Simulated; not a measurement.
# Ag2La2Ga4, PBE: a self-consistent calculation at fixed positions

Program: an electronic-structure code (development build), plane waves with its own PAW datasets. The cell is a known structure type with other elements put in, then strained and with its atoms displaced. It was generated, and needn't be a real material.

## Input

Lengths are in Å, energies in eV and positions fractional. Keys for the starting density, mixing and convergence are left out.

```yaml
crystal:
  lattice:
    - [4.038553, -0.037174, -0.005017]
    - [-0.037174, 3.987524, -0.075085]
    - [-0.012416, -0.18581, 9.70335]
  atoms:
    - { symbol: Ag, position: [0.751583, 0.258368, 0.998637] }
    - { symbol: Ag, position: [0.254864, 0.749054, 0.997232] }
    - { symbol: La, position: [0.252997, 0.259225, 0.762659] }
    - { symbol: La, position: [0.756671, 0.738728, 0.233802] }
    - { symbol: Ga, position: [0.24871, 0.254161, 0.323557] }
    - { symbol: Ga, position: [0.742474, 0.741435, 0.675354] }
    - { symbol: Ga, position: [0.750917, 0.247802, 0.501431] }
    - { symbol: Ga, position: [0.240112, 0.748619, 0.504371] }
kpoints:
  mp_grid: { grid: [5, 5, 2], shift: [0.5, 0.0, 0.0] }
magnetization:
  spin_polarized: false
scf:
  occupations: { method: fermi_dirac }
  lower_state_search: "off"
hamiltonian:
  pseudopotentials: { kind: paw }
  xc: pbe
basis:
  ecutwfc: 420
```

## Result

- Free energy: -42814.9730 eV per cell, -5351.8716 eV per atom (its zero depends on the PAW datasets)
- Energy extrapolated to zero smearing: -42814.9242 eV per cell
- Valence electrons: 112
- k-points at the start of the run: 26
- Spin: not polarised

Electrons near each atom are the smooth valence density's integral over a sphere (radii in Å: Ag 1.40, La 1.40, Ga 1.40). The spheres may overlap, only waves up to 11 Å⁻¹ are summed, and the values aren't ionic charges.

| Atom | Electrons |
|---|---|
| Ag 1 | 18.18 |
| Ag 2 | 18.18 |
| La 3 | 8.39 |
| La 4 | 8.36 |
| Ga 5 | 12.26 |
| Ga 6 | 12.31 |
| Ga 7 | 12.19 |
| Ga 8 | 12.19 |

Long-wave Fourier components of the smooth valence density, as its integral over the cell times exp(-iG·r), in electrons:

| h k l | d, Å | Re | Im |
|---|---|---|---|
| 0 0 1 | 9.698 | 2.07 | 0.91 |
| 0 0 2 | 4.849 | 26.8 | -0.38 |
| 1 0 0 | 4.038 | 0.13 | 0.00 |
| 0 1 0 | 3.985 | -2.42 | 0.00 |
| 0 1 -1 | 3.736 | 6.86 | 0.28 |
| 1 0 -1 | 3.732 | 6.06 | 0.89 |
| 1 0 1 | 3.724 | -7.64 | -0.78 |
| 0 1 1 | 3.638 | -8.24 | -0.10 |
| 0 0 3 | 3.233 | 24.2 | 2.18 |
| 0 1 -2 | 3.138 | -16.3 | -0.07 |
| 1 0 -2 | 3.108 | -15.7 | -0.14 |
| 1 0 2 | 3.098 | 16.7 | 0.51 |
| 0 1 2 | 3.023 | 16.4 | 0.35 |
| 1 -1 0 | 2.863 | -17.0 | -0.40 |

This state isn't known to be the ground state.
